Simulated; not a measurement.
# Os4Th2, PBE: a self-consistent calculation at fixed positions

Program: an electronic-structure code (development build), plane waves with its own PAW datasets. The cell is a known structure type with other elements put in, at an estimated volume. It was generated, and needn't be a real material.

## Input

Lengths are in Å, energies in eV and positions fractional. Keys for the starting density, mixing and convergence are left out.

```yaml
crystal:
  lattice:
    - [0.0, 3.9415, 3.9415]
    - [3.9415, 0.0, 3.9415]
    - [3.9415, 3.9415, 0.0]
  atoms:
    - { symbol: Os, position: [0.625, 0.625, 0.625] }
    - { symbol: Os, position: [0.125, 0.625, 0.625] }
    - { symbol: Os, position: [0.625, 0.625, 0.125] }
    - { symbol: Os, position: [0.625, 0.125, 0.625] }
    - { symbol: Th, position: [0.0, 0.0, 0.0] }
    - { symbol: Th, position: [0.25, 0.25, 0.25] }
kpoints:
  mp_grid: { grid: [4, 4, 4], shift: [0.0, 0.0, 0.0] }
magnetization:
  spin_polarized: false
scf:
  occupations: { method: tetrahedron }
  lower_state_search: "off"
hamiltonian:
  pseudopotentials: { kind: paw }
  xc: pbe
basis:
  ecutwfc: 420
```

## Result

- Free energy: -72006.6418 eV per cell, -12001.1070 eV per atom (its zero depends on the PAW datasets)
- Valence electrons: 88
- k-points at the start of the run: 8
- Spin: not polarised

Electrons near each atom are the smooth valence density's integral over a sphere (radii in Å: Os 1.40, Th 1.40). The spheres may overlap, only waves up to 11 Å⁻¹ are summed, and the values aren't ionic charges.

| Atom | Electrons |
|---|---|
| Os 1 | 14.80 |
| Os 2 | 14.80 |
| Os 3 | 14.80 |
| Os 4 | 14.80 |
| Th 5 | 8.62 |
| Th 6 | 8.62 |

Long-wave Fourier components of the smooth valence density, as its integral over the cell times exp(-iG·r), in electrons:

| h k l | d, Å | Re | Im |
|---|---|---|---|
| 0 1 0 | 4.551 | -10.4 | 10.4 |
| 1 0 0 | 4.551 | -10.4 | 10.4 |
| 1 1 1 | 4.551 | -10.4 | -10.4 |
| 0 0 1 | 4.551 | -10.4 | 10.4 |
| 0 1 -1 | 2.787 | 6.30 | 0.00 |
| 1 0 -1 | 2.787 | 6.30 | 0.00 |
| 1 1 2 | 2.787 | 6.30 | 0.00 |
| 1 2 1 | 2.787 | 6.30 | 0.00 |
| 1 -1 0 | 2.787 | 6.30 | 0.00 |
| 2 1 1 | 2.787 | 6.30 | 0.00 |
| 0 1 2 | 2.377 | 11.7 | 11.7 |
| 0 2 1 | 2.377 | 11.7 | 11.7 |
| 1 0 2 | 2.377 | 11.7 | 11.7 |
| 1 2 2 | 2.377 | 11.7 | -11.7 |

This state isn't known to be the ground state.
